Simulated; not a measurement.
# Mo4B4Co4, a composed functional: a self-consistent calculation at fixed positions

Program: an electronic-structure code (development build), plane waves with its own PAW datasets. The cell matches entry 2105413 of the Crystallography Open Database, at 1.044 times its volume per atom.

## Input

Lengths are in Å, energies in eV and positions fractional. Keys for the starting density, mixing and convergence are left out.

```yaml
crystal:
  lattice:
    - [5.824053, 0.0, 0.0]
    - [0.0, 3.278756, 0.0]
    - [0.0, 0.0, 6.729971]
  atoms:
    - { symbol: Mo, position: [0.0271, 0.25, 0.1733] }
    - { symbol: Mo, position: [0.4729, 0.75, 0.6733] }
    - { symbol: Mo, position: [0.5271, 0.25, 0.3267] }
    - { symbol: Mo, position: [0.9729, 0.75, 0.8267] }
    - { symbol: B, position: [0.2705, 0.25, 0.8614] }
    - { symbol: B, position: [0.2295, 0.75, 0.3614] }
    - { symbol: B, position: [0.7705, 0.25, 0.6386] }
    - { symbol: B, position: [0.7295, 0.75, 0.1386] }
    - { symbol: Co, position: [0.1478, 0.25, 0.5556] }
    - { symbol: Co, position: [0.3522, 0.75, 0.0556] }
    - { symbol: Co, position: [0.6478, 0.25, 0.9444] }
    - { symbol: Co, position: [0.8522, 0.75, 0.4444] }
kpoints:
  mp_grid: { grid: [3, 6, 3], shift: [0.5, 0.0, 0.5] }
magnetization:
  spin_polarized: false
scf:
  occupations: { method: gaussian, width: 0.0158 }
  lower_state_search: "off"
hamiltonian:
  pseudopotentials: { kind: paw }
  xc: { exchange: r2scan, correlation: pbesol }
basis:
  ecutwfc: 500
```

## Result

- Free energy: -41074.2963 eV per cell, -3422.8580 eV per atom (its zero depends on the PAW datasets)
- Energy extrapolated to zero smearing: -41074.2957 eV per cell
- Valence electrons: 136
- k-points at the start of the run: 16
- Spin: not polarised

Electrons near each atom are the smooth valence density's integral over a sphere (radii in Å: Mo 1.40, B 1.15, Co 1.39). The spheres may overlap, only waves up to 11 Å⁻¹ are summed, and the values aren't ionic charges.

| Atom | Electrons |
|---|---|
| Mo 1 | 12.81 |
| Mo 2 | 12.81 |
| Mo 3 | 12.81 |
| Mo 4 | 12.81 |
| B 5 | 3.06 |
| B 6 | 3.06 |
| B 7 | 3.06 |
| B 8 | 3.06 |
| Co 9 | 17.38 |
| Co 10 | 17.38 |
| Co 11 | 17.38 |
| Co 12 | 17.38 |

Long-wave Fourier components of the smooth valence density, as its integral over the cell times exp(-iG·r), in electrons:

| h k l | d, Å | Re | Im |
|---|---|---|---|
| 1 0 1 | 4.404 | -14.7 | 0.00 |
| 1 0 -1 | 4.404 | -14.7 | 0.00 |
| 0 0 2 | 3.365 | 20.3 | 0.00 |
| 0 1 1 | 2.948 | -5.41 | 0.00 |
| 0 1 -1 | 2.948 | 5.41 | 0.00 |
| 1 0 2 | 2.914 | -24.6 | 0.00 |
| 1 0 -2 | 2.914 | 24.6 | 0.00 |
| 2 0 0 | 2.912 | 8.74 | 0.00 |
| 2 0 1 | 2.673 | 6.71 | 0.00 |
| 2 0 -1 | 2.673 | -6.71 | 0.00 |
| 1 1 1 | 2.630 | 30.5 | 0.00 |
| 1 1 -1 | 2.630 | 30.5 | 0.00 |
| 1 -1 1 | 2.630 | -30.5 | 0.00 |
| 1 -1 -1 | 2.630 | -30.5 | 0.00 |

This state isn't known to be the ground state.
